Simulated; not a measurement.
# AuPt2Cu, PBE: a self-consistent calculation at fixed positions

Program: an electronic-structure code (development build), plane waves with its own PAW datasets. The cell is a known structure type with other elements put in, then strained and with its atoms displaced. It was generated, and needn't be a real material.

## Input

Lengths are in Å, energies in eV and positions fractional. Keys for the starting density, mixing and convergence are left out.

```yaml
crystal:
  lattice:
    - [-0.015835, 3.083349, 3.095957]
    - [3.084743, -0.001825, 3.081947]
    - [3.073842, 3.058437, 0.009076]
  atoms:
    - { symbol: Au, position: [0.008452, 0.997186, 0.998645] }
    - { symbol: Pt, position: [0.259532, 0.247636, 0.260945] }
    - { symbol: Pt, position: [0.740961, 0.743723, 0.766626] }
    - { symbol: Cu, position: [0.495963, 0.50975, 0.500071] }
kpoints:
  mp_grid: { grid: [5, 5, 5], shift: [0.0, 0.5, 0.5] }
magnetization:
  spin_polarized: true
  magnetic_field: 28.9
scf:
  occupations: { method: fermi_dirac }
hamiltonian:
  pseudopotentials: { kind: paw }
  xc: pbe
basis:
  ecutwfc: 420
```

## Result

- Free energy: -44820.0971 eV per cell, -11205.0243 eV per atom (its zero depends on the PAW datasets)
- Energy extrapolated to zero smearing: -44820.0338 eV per cell
- Valence electrons: 74
- k-points at the start of the run: 63
- Spin: collinear, with every site's spin moment under 0.01 μB

Electrons near each atom are the smooth valence density's integral over a sphere (radii in Å: Au 1.40, Pt 1.40, Cu 1.40). The spheres may overlap, only waves up to 11 Å⁻¹ are summed, and the values aren't ionic charges.

| Atom | Electrons |
|---|---|
| Au 1 | 18.16 |
| Pt 2 | 17.04 |
| Pt 3 | 17.03 |
| Cu 4 | 18.73 |

Long-wave Fourier components of the smooth valence density, as its integral over the cell times exp(-iG·r), in electrons:

| h k l | d, Å | Re | Im |
|---|---|---|---|
| 1 0 0 | 3.579 | -3.72 | -1.10 |
| 0 1 0 | 3.557 | -2.55 | 1.18 |
| 1 1 1 | 3.554 | -0.95 | 0.13 |
| 0 0 1 | 3.540 | -1.84 | 0.08 |
| 0 1 1 | 3.087 | 4.46 | 0.73 |
| 1 1 0 | 3.084 | 4.49 | -1.53 |
| 1 0 1 | 3.072 | 4.55 | 1.79 |
| 1 -1 0 | 2.187 | 34.9 | 0.06 |
| 2 1 1 | 2.185 | 34.8 | -1.69 |
| 1 0 -1 | 2.184 | 34.8 | 1.06 |
| 1 2 1 | 2.180 | 34.8 | -1.75 |
| 0 1 -1 | 2.168 | 34.5 | 0.99 |
| 1 1 2 | 2.168 | 34.4 | -2.73 |
| 1 -1 -1 | 1.867 | -3.78 | -1.40 |

This state isn't known to be the ground state.
